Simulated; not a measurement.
# Zr2N2Br2, r2SCAN: a self-consistent calculation at fixed positions

Program: an electronic-structure code (development build), plane waves with its own PAW datasets. The cell is strained, with displaced atoms. It was generated, and needn't be a real material.

## Input

Lengths are in Å, energies in eV and positions fractional. Keys for the starting density, mixing and convergence are left out.

```yaml
crystal:
  lattice:
    - [4.081075, 0.020588, -0.015783]
    - [0.017912, 3.583784, 0.0213]
    - [-0.033364, 0.051753, 8.591171]
  atoms:
    - { symbol: Zr, position: [0.982289, 0.50793, 0.079] }
    - { symbol: Zr, position: [0.504556, 0.03263, 0.92189] }
    - { symbol: "N", position: [0.990378, 0.061192, 0.946225] }
    - { symbol: "N", position: [0.48556, 0.453604, 0.065082] }
    - { symbol: Br, position: [0.005344, 0.002834, 0.320158] }
    - { symbol: Br, position: [0.442477, 0.508486, 0.651782] }
kpoints:
  mp_grid: { grid: [5, 5, 2], shift: [0.0, 0.0, 0.0] }
magnetization:
  spin_polarized: false
scf:
  occupations: { method: fermi_dirac }
  lower_state_search: "off"
hamiltonian:
  pseudopotentials: { kind: paw }
  xc: r2scan
basis:
  ecutwfc: 500
```

## Result

- Free energy: -14754.5291 eV per cell, -2459.0882 eV per atom (its zero depends on the PAW datasets)
- Energy extrapolated to zero smearing: -14754.5289 eV per cell
- Valence electrons: 48
- k-points at the start of the run: 26
- Spin: not polarised

Electrons near each atom are the smooth valence density's integral over a sphere (radii in Å: Zr 1.40, N 1.02, Br 1.40). The spheres may overlap, only waves up to 11 Å⁻¹ are summed, and the values aren't ionic charges.

| Atom | Electrons |
|---|---|
| Zr 1 | 10.61 |
| Zr 2 | 10.55 |
| N 3 | 5.20 |
| N 4 | 5.17 |
| Br 5 | 6.14 |
| Br 6 | 6.06 |

Long-wave Fourier components of the smooth valence density, as its integral over the cell times exp(-iG·r), in electrons:

| h k l | d, Å | Re | Im |
|---|---|---|---|
| 0 0 1 | 8.591 | 21.4 | -0.92 |
| 0 0 2 | 4.295 | 10.7 | -1.37 |
| 1 0 0 | 4.081 | 0.27 | -0.70 |
| 1 0 -1 | 3.697 | -0.54 | 12.0 |
| 1 0 1 | 3.675 | 1.60 | -8.67 |
| 0 1 0 | 3.583 | -0.25 | -3.65 |
| 0 1 1 | 3.321 | 1.02 | -0.59 |
| 0 1 -1 | 3.293 | -0.22 | -6.13 |
| 1 0 -2 | 2.970 | 0.15 | 1.28 |
| 1 0 2 | 2.947 | -1.43 | 0.42 |
| 0 0 3 | 2.864 | 9.28 | 1.06 |
| 0 1 2 | 2.768 | 0.84 | 15.0 |
| 0 1 -2 | 2.736 | -1.85 | -19.1 |
| 1 1 0 | 2.706 | 0.39 | 1.64 |

This state isn't known to be the ground state.
